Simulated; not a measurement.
# NiSiGaEu, PBE +U: a self-consistent calculation at fixed positions

Program: an electronic-structure code (development build), plane waves with its own PAW datasets. The cell is a known structure type with other elements put in, at an estimated volume. It was generated, and needn't be a real material.

## Input

Lengths are in Å, energies in eV and positions fractional. Keys for the starting density, mixing and convergence are left out.

```yaml
crystal:
  lattice:
    - [4.26300195, 0.0, 0.0]
    - [-2.13150048, 3.69187121, 0.0]
    - [0.0, 0.0, 4.96292525]
  atoms:
    - { symbol: Ni, position: [0.6667, 0.3333, 0.925] }
    - { symbol: Si, position: [0.3333, 0.6667, 0.4337] }
    - { symbol: Ga, position: [0.6667, 0.3333, 0.5568] }
    - { symbol: Eu, position: [0.0, 0.0, 0.0] }
kpoints:
  mp_grid: { grid: [5, 5, 4], shift: [0.0, 0.0, 0.5] }
magnetization:
  spin_polarized: true
scf:
  occupations: { method: fermi_dirac }
hamiltonian:
  pseudopotentials: { kind: paw }
  xc: pbe
  hubbard:
    projectors: all-electron-ortho-atomic
    sites: [{ species: Ni, l: d, u_eff: 6.54 }]
basis:
  ecutwfc: 420
```

## Result

- Free energy: -19020.1231 eV per cell, -4755.0308 eV per atom (its zero depends on the PAW datasets)
- Energy extrapolated to zero smearing: -19020.0536 eV per cell
- Valence electrons: 52
- k-points at the start of the run: 30
- Spin: collinear
- Total spin moment of the cell: about 6.7 μB

Electrons near each atom are the smooth valence density's integral over a sphere (radii in Å: Ni 1.38, Si 1.40, Ga 1.40, Eu 1.40). The spheres may overlap, only waves up to 11 Å⁻¹ are summed, and the values aren't ionic charges. The spin moments are the program's own, from other spheres that don't overlap.

| Atom | Electrons | Spin moment, μB |
|---|---|---|
| Ni 1 | 18.55 | -0.03 |
| Si 2 | 3.17 | -0.02 |
| Ga 3 | 13.09 | 0.00 |
| Eu 4 | 14.98 | 6.44 |

Eigenvalues of the Hubbard occupation matrices (spin up; spin down):

- Ni 1 3d: 0.91 0.91 0.92 0.93 0.93; 0.92 0.92 0.92 0.94 0.94

Long-wave Fourier components of the smooth valence density, as its integral over the cell times exp(-iG·r), in electrons:

| h k l | d, Å | Re | Im |
|---|---|---|---|
| 0 0 1 | 4.963 | 15.1 | 10.3 |
| 0 1 0 | 3.692 | -2.08 | -20.2 |
| 1 0 0 | 3.692 | -2.08 | 20.2 |
| 1 -1 0 | 3.692 | -2.10 | -20.2 |
| 0 1 1 | 2.962 | 16.7 | -8.55 |
| 0 1 -1 | 2.962 | -0.38 | 0.46 |
| 1 0 1 | 2.962 | -0.38 | -0.46 |
| 1 0 -1 | 2.962 | 16.7 | 8.55 |
| 1 -1 1 | 2.962 | 16.7 | -8.56 |
| 1 -1 -1 | 2.962 | -0.38 | 0.47 |
| 0 0 2 | 2.482 | 21.7 | 5.17 |
| 1 1 0 | 2.131 | 25.0 | 0.00 |
| 1 -2 0 | 2.131 | 25.0 | -0.01 |
| 2 -1 0 | 2.131 | 25.0 | -0.01 |

This state isn't known to be the ground state.
